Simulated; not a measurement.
# Yb3In3Mg3, r2SCAN: a self-consistent calculation at fixed positions

Program: an electronic-structure code (development build), plane waves with its own PAW datasets. The cell is a known structure type with other elements put in, at an estimated volume. It was generated, and needn't be a real material.

## Input

Lengths are in Å, energies in eV and positions fractional. Keys for the starting density, mixing and convergence are left out.

```yaml
crystal:
  lattice:
    - [3.713097, 6.431272, 0.0]
    - [-3.713097, 6.431272, 0.0]
    - [0.0, 0.0, 4.587599]
  atoms:
    - { symbol: Yb, position: [0.56823, 0.43177, 0.0] }
    - { symbol: Yb, position: [0.43177, 0.0, 0.0] }
    - { symbol: Yb, position: [0.0, 0.56823, 0.0] }
    - { symbol: In, position: [0.0, 0.0, 0.0] }
    - { symbol: Mg, position: [0.2428, 0.7572, 0.5] }
    - { symbol: Mg, position: [0.7572, 0.0, 0.5] }
    - { symbol: Mg, position: [0.0, 0.2428, 0.5] }
    - { symbol: In, position: [0.3333, 0.3334, 0.5] }
    - { symbol: In, position: [0.6667, 0.6666, 0.5] }
kpoints:
  mp_grid: { grid: [3, 3, 4], shift: [0.0, 0.0, 0.0] }
magnetization:
  spin_polarized: false
scf:
  occupations: { method: fermi_dirac }
  lower_state_search: standard
hamiltonian:
  pseudopotentials: { kind: paw }
  xc: r2scan
basis:
  ecutwfc: 500
```

## Result

- Free energy: -64036.0768 eV per cell, -7115.1196 eV per atom (its zero depends on the PAW datasets)
- Energy extrapolated to zero smearing: -64035.8561 eV per cell
- Valence electrons: 141
- k-points at the start of the run: 12
- Spin: not polarised

Electrons near each atom are the smooth valence density's integral over a sphere (radii in Å: Yb 1.40, In 1.40, Mg 1.40). The spheres may overlap, only waves up to 11 Å⁻¹ are summed, and the values aren't ionic charges.

| Atom | Electrons |
|---|---|
| Yb 1 | 21.99 |
| Yb 2 | 21.99 |
| Yb 3 | 21.99 |
| In 4 | 11.66 |
| Mg 5 | 8.98 |
| Mg 6 | 8.98 |
| Mg 7 | 8.98 |
| In 8 | 11.69 |
| In 9 | 11.69 |

Long-wave Fourier components of the smooth valence density, as the integral over the cell of the density times exp(-iG·r), in electrons:

| h k l | d, Å | Re | Im |
|---|---|---|---|
| 0 1 0 | 6.431 | -7.91 | 0.00 |
| 1 0 0 | 6.431 | -7.90 | 0.00 |
| 1 1 0 | 6.431 | -7.90 | 0.00 |
| 0 0 1 | 4.588 | 24.5 | 0.00 |
| 0 1 1 | 3.735 | -5.48 | 0.00 |
| 0 1 -1 | 3.735 | -5.48 | 0.00 |
| 1 0 1 | 3.735 | -5.49 | 0.00 |
| 1 0 -1 | 3.735 | -5.49 | 0.00 |
| 1 1 1 | 3.735 | -5.49 | 0.00 |
| 1 1 -1 | 3.735 | -5.49 | 0.00 |
| 1 2 0 | 3.713 | -1.34 | -14.3 |
| 1 -1 0 | 3.713 | -1.34 | -14.3 |
| 2 1 0 | 3.713 | -1.34 | 14.3 |
| 0 2 0 | 3.216 | 32.1 | 0.00 |

This state isn't known to be the ground state.
